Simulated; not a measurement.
# CuCl2Ca2O2, PBE +U: a self-consistent calculation at fixed positions

Program: an electronic-structure code (development build), plane waves with its own PAW datasets. The cell is strained, with displaced atoms. It was generated, and needn't be a real material.

## Input

Lengths are in Å, energies in eV and positions fractional. Keys for the starting density, mixing and convergence are left out.

```yaml
crystal:
  lattice:
    - [3.2e-05, 3.812434, 0.002201]
    - [3.827809, 3.2e-05, -0.002392]
    - [1.918568, 1.901957, -7.411431]
  atoms:
    - { symbol: Cu, position: [0.539855, 0.46086, 0.999485], spin: 0.54 }
    - { symbol: Cl, position: [0.324131, 0.314662, 0.363877] }
    - { symbol: Cl, position: [0.707736, 0.702938, 0.613687] }
    - { symbol: Ca, position: [0.09232, 0.107734, 0.792542] }
    - { symbol: Ca, position: [0.908267, 0.914725, 0.202769] }
    - { symbol: O, position: [0.515515, 0.001606, 0.992041] }
    - { symbol: O, position: [0.985425, 0.494555, 6.2e-05] }
kpoints:
  mp_grid: { grid: [5, 5, 3], shift: [0.5, 0.5, 0.5] }
magnetization:
  spin_polarized: true
scf:
  occupations: { method: fermi_dirac }
  lower_state_search: "off"
hamiltonian:
  pseudopotentials: { kind: paw }
  xc: pbe
  hubbard:
    projectors: all-electron-ortho-atomic
    sites: [{ species: Cu, l: d, u_eff: 2.0 }]
basis:
  ecutwfc: 420
```

## Result

- Free energy: -13560.7365 eV per cell, -1937.2481 eV per atom (its zero depends on the PAW datasets)
- Valence electrons: 65
- Spin: collinear
- Total spin moment of the cell: about 0.3 μB

Electrons near each atom are the smooth valence density's integral over a sphere (radii in Å: Cu 1.40, Cl 1.28, Ca 1.40, O 0.95). The spheres may overlap, only waves up to 11 Å⁻¹ are summed, and the values aren't ionic charges. The spin moments are the program's own, from other spheres that don't overlap.

| Atom | Electrons | Spin moment, μB |
|---|---|---|
| Cu 1 | 19.86 | 0.16 |
| Cl 2 | 6.27 | 0.00 |
| Cl 3 | 6.26 | 0.00 |
| Ca 4 | 8.51 | 0.00 |
| Ca 5 | 8.52 | 0.00 |
| O 6 | 5.74 | 0.03 |
| O 7 | 5.78 | 0.03 |

Eigenvalues of the Hubbard occupation matrices (spin up; spin down):

- Cu 1 3d: 0.84 0.97 0.99 1.00 1.00; 0.69 0.97 0.99 1.00 1.00

Long-wave Fourier components of the smooth valence density, as its integral over the cell times exp(-iG·r), in electrons:

| h k l | d, Å | Re | Im |
|---|---|---|---|
| 0 0 1 | 7.411 | 25.6 | -0.21 |
| 0 1 1 | 3.707 | -8.85 | -4.48 |
| 0 0 2 | 3.706 | 14.7 | 0.27 |
| 0 1 0 | 3.705 | -7.56 | -4.64 |
| 1 0 0 | 3.693 | -7.42 | 5.16 |
| 1 0 1 | 3.691 | -8.97 | 4.77 |
| 0 1 2 | 3.028 | -11.7 | -2.61 |
| 0 1 -1 | 3.024 | -11.1 | -4.45 |
| 1 0 -1 | 3.020 | -10.8 | 3.67 |
| 1 0 2 | 3.017 | -12.0 | 4.04 |
| 1 1 1 | 2.701 | 21.6 | -1.39 |
| 1 -1 0 | 2.701 | 19.9 | -6.02 |
| 1 -1 -1 | 2.539 | 3.06 | -5.49 |
| 1 1 2 | 2.538 | 3.64 | -0.47 |

This state isn't known to be the ground state.
